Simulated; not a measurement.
# ScMn4Al7Re, PBE: a self-consistent calculation at fixed positions

Program: an electronic-structure code (development build), plane waves with its own PAW datasets. The cell is a crystal's, with a point defect. It was generated, and needn't be a real material.

## Input

Lengths are in Å, energies in eV and positions fractional. Keys for the starting density, mixing and convergence are left out.

```yaml
crystal:
  lattice:
    - [-0.030054, -0.017229, 5.276654]
    - [4.485045, -4.566178, 2.627215]
    - [4.523084, 4.574163, -2.679295]
  atoms:
    - { symbol: Sc, position: [0.029592, 0.013593, 0.02251] }
    - { symbol: Mn, position: [0.479312, 0.991512, 0.460442] }
    - { symbol: Mn, position: [0.47915, 0.483515, 0.009147] }
    - { symbol: Mn, position: [0.006443, 0.980931, 0.476333] }
    - { symbol: Mn, position: [0.989963, 0.514904, 0.922115] }
    - { symbol: Al, position: [0.536108, 0.799605, 0.786369] }
    - { symbol: Al, position: [0.269282, 0.24535, 0.805567] }
    - { symbol: Al, position: [0.60049, 0.209455, 0.269828] }
    - { symbol: Al, position: [0.77243, 0.773029, 0.211292] }
    - { symbol: Al, position: [0.990653, 0.391318, 0.340095] }
    - { symbol: Al, position: [0.357314, 0.647458, 0.332021] }
    - { symbol: Re, position: [0.977329, 0.717833, 0.64371] }
    - { symbol: Al, position: [0.610978, 0.410394, 0.68259] }
kpoints:
  mp_grid: { grid: [4, 3, 3], shift: [0.5, 0.5, 0.0] }
magnetization:
  spin_polarized: false
scf:
  occupations: { method: fermi_dirac }
  lower_state_search: "off"
hamiltonian:
  pseudopotentials: { kind: paw }
  xc: pbe
basis:
  ecutwfc: 420
```

## Result

- Free energy: -32360.3210 eV per cell, -2489.2555 eV per atom (its zero depends on the PAW datasets)
- Energy extrapolated to zero smearing: -32360.0897 eV per cell
- Valence electrons: 107
- k-points at the start of the run: 18
- Spin: not polarised

Electrons near each atom are the smooth valence density's integral over a sphere (radii in Å: Sc 1.40, Mn 1.40, Al 1.40, Re 1.40). The spheres may overlap, only waves up to 11 Å⁻¹ are summed, and the values aren't ionic charges.

| Atom | Electrons |
|---|---|
| Sc 1 | 9.33 |
| Mn 2 | 14.58 |
| Mn 3 | 14.73 |
| Mn 4 | 14.89 |
| Mn 5 | 14.98 |
| Al 6 | 2.29 |
| Al 7 | 2.38 |
| Al 8 | 2.39 |
| Al 9 | 2.32 |
| Al 10 | 2.03 |
| Al 11 | 2.15 |
| Re 12 | 13.57 |
| Al 13 | 2.20 |

Long-wave Fourier components of the smooth valence density, as its integral over the cell times exp(-iG·r), in electrons:

| h k l | d, Å | Re | Im |
|---|---|---|---|
| 0 0 1 | 6.415 | -1.32 | 7.30 |
| 0 1 0 | 6.404 | 3.66 | 13.3 |
| 1 1 -1 | 4.580 | 16.1 | 6.03 |
| 1 0 -1 | 4.576 | 0.17 | -15.0 |
| 0 1 -1 | 4.561 | -29.1 | 3.26 |
| 1 0 0 | 4.555 | 16.4 | -1.75 |
| 1 1 0 | 4.530 | 2.76 | 9.93 |
| 0 1 1 | 4.504 | -45.2 | -22.1 |
| 1 1 -2 | 3.241 | 4.11 | 9.93 |
| 1 0 -2 | 3.229 | -0.41 | -3.02 |
| 1 2 -1 | 3.222 | 6.36 | -4.22 |
| 1 -1 0 | 3.220 | 6.41 | -12.9 |
| 1 -1 -1 | 3.217 | 1.25 | 10.7 |
| 0 0 2 | 3.208 | 37.5 | 7.17 |

This state isn't known to be the ground state.
